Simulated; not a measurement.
# RbO2Pb2Au2Y2, PBEsol: a self-consistent calculation at fixed positions

Program: an electronic-structure code (development build), plane waves with its own PAW datasets. The cell is a stack of two films. It was generated, and needn't be a real material.

## Input

Lengths are in Å, energies in eV and positions fractional. Keys for the starting density, mixing and convergence are left out.

```yaml
crystal:
  lattice:
    - [4.687925, -0.004269, -0.034203]
    - [2.158974, 3.898778, -0.006387]
    - [-0.088746, 0.028966, 12.278698]
  atoms:
    - { symbol: Rb, position: [0.61699, 0.806804, 0.224922] }
    - { symbol: O, position: [0.4575, 0.35257, 0.05297] }
    - { symbol: O, position: [0.178289, 0.494343, 0.113316] }
    - { symbol: Pb, position: [0.346548, 0.512125, 0.375099] }
    - { symbol: Pb, position: [0.669921, 0.845604, 0.715605] }
    - { symbol: Au, position: [0.620541, 0.838468, 0.453246] }
    - { symbol: Au, position: [0.035485, 0.154216, 0.797047] }
    - { symbol: "Y", position: [0.010127, 0.152182, 0.559534] }
    - { symbol: "Y", position: [0.341461, 0.514466, 0.88099] }
kpoints:
  mp_grid: { grid: [5, 5, 2], shift: [0.0, 0.5, 0.5] }
magnetization:
  spin_polarized: false
scf:
  occupations: { method: fermi_dirac }
  lower_state_search: "off"
hamiltonian:
  pseudopotentials: { kind: paw }
  xc: pbesol
basis:
  ecutwfc: 420
```

## Result

- Free energy: -61451.8590 eV per cell, -6827.9843 eV per atom (its zero depends on the PAW datasets)
- Energy extrapolated to zero smearing: -61451.7491 eV per cell
- Valence electrons: 109
- k-points at the start of the run: 25
- Spin: not polarised

Electrons near each atom are the smooth valence density's integral over a sphere (radii in Å: Rb 1.40, O 0.95, Pb 1.40, Au 1.40, Y 1.40). The spheres may overlap, only waves up to 11 Å⁻¹ are summed, and the values aren't ionic charges.

| Atom | Electrons |
|---|---|
| Rb 1 | 7.57 |
| O 2 | 5.74 |
| O 3 | 5.67 |
| Pb 4 | 12.23 |
| Pb 5 | 12.22 |
| Au 6 | 18.09 |
| Au 7 | 18.08 |
| Y 8 | 8.86 |
| Y 9 | 8.97 |

Long-wave Fourier components of the smooth valence density, as its integral over the cell times exp(-iG·r), in electrons:

| h k l | d, Å | Re | Im |
|---|---|---|---|
| 0 0 1 | 12.278 | -15.3 | 12.6 |
| 0 0 2 | 6.139 | -5.16 | 17.0 |
| 1 0 0 | 4.103 | -10.4 | -1.06 |
| 0 0 3 | 4.093 | -17.8 | -26.9 |
| 1 1 0 | 3.932 | -9.68 | -2.42 |
| 1 0 -1 | 3.909 | 9.67 | -33.8 |
| 0 1 0 | 3.901 | 2.53 | 4.92 |
| 1 0 1 | 3.874 | 2.71 | 5.29 |
| 1 1 -1 | 3.755 | -4.71 | 5.21 |
| 1 1 1 | 3.734 | 26.9 | 15.9 |
| 0 1 1 | 3.723 | -1.33 | 1.73 |
| 0 1 -1 | 3.712 | -26.1 | -30.4 |
| 1 0 -2 | 3.435 | -18.1 | 4.70 |
| 1 0 2 | 3.388 | -2.80 | -8.79 |

This state isn't known to be the ground state.
